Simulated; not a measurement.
# MgSnNi2, a composed functional: a self-consistent calculation at fixed positions

Program: an electronic-structure code (development build), plane waves with its own PAW datasets. The cell matches entry 1522736 of the Crystallography Open Database, at 0.988 times its volume per atom.

## Input

Lengths are in Å, energies in eV and positions fractional. Keys for the starting density, mixing and convergence are left out.

```yaml
crystal:
  lattice:
    - [0.0, 3.035747, 3.035747]
    - [3.035747, 0.0, 3.035747]
    - [3.035747, 3.035747, 0.0]
  atoms:
    - { symbol: Mg, position: [0.5, 0.5, 0.5] }
    - { symbol: Sn, position: [0.0, 0.0, 0.0] }
    - { symbol: Ni, position: [0.25, 0.25, 0.25] }
    - { symbol: Ni, position: [0.75, 0.75, 0.75] }
kpoints:
  mp_grid: { grid: [5, 5, 5], shift: [0.0, 0.0, 0.0] }
magnetization:
  spin_polarized: false
scf:
  occupations: { method: gaussian, width: 0.0851 }
  lower_state_search: "off"
hamiltonian:
  pseudopotentials: { kind: paw }
  xc: { exchange: pbe, correlation: none }
basis:
  ecutwfc: 420
```

## Result

- Free energy: -19468.9392 eV per cell, -4867.2348 eV per atom (its zero depends on the PAW datasets)
- Energy extrapolated to zero smearing: -19468.9337 eV per cell
- Valence electrons: 60
- k-points at the start of the run: 10
- Spin: not polarised

Electrons near each atom are the smooth valence density's integral over a sphere (radii in Å: Mg 1.40, Sn 1.40, Ni 1.38). The spheres may overlap, only waves up to 11 Å⁻¹ are summed, and the values aren't ionic charges.

| Atom | Electrons |
|---|---|
| Mg 1 | 9.39 |
| Sn 2 | 12.64 |
| Ni 3 | 17.78 |
| Ni 4 | 17.78 |

Long-wave Fourier components of the smooth valence density, as its integral over the cell times exp(-iG·r), in electrons:

| h k l | d, Å | Re | Im |
|---|---|---|---|
| 0 1 0 | 3.505 | 1.61 | 0.00 |
| 1 0 0 | 3.505 | 1.61 | 0.00 |
| 1 1 1 | 3.505 | 1.61 | 0.00 |
| 0 0 1 | 3.505 | 1.61 | 0.00 |
| 0 1 1 | 3.036 | -12.1 | 0.00 |
| 1 0 1 | 3.036 | -12.1 | 0.00 |
| 1 1 0 | 3.036 | -12.1 | 0.00 |
| 1 1 2 | 2.147 | 33.9 | 0.00 |
| 1 2 1 | 2.147 | 33.9 | 0.00 |
| 1 -1 0 | 2.147 | 33.9 | 0.00 |
| 2 1 1 | 2.147 | 33.9 | 0.00 |
| 0 1 -1 | 2.147 | 33.9 | 0.00 |
| 1 0 -1 | 2.147 | 33.9 | 0.00 |
| 0 1 2 | 1.831 | -0.83 | 0.00 |

This state isn't known to be the ground state.
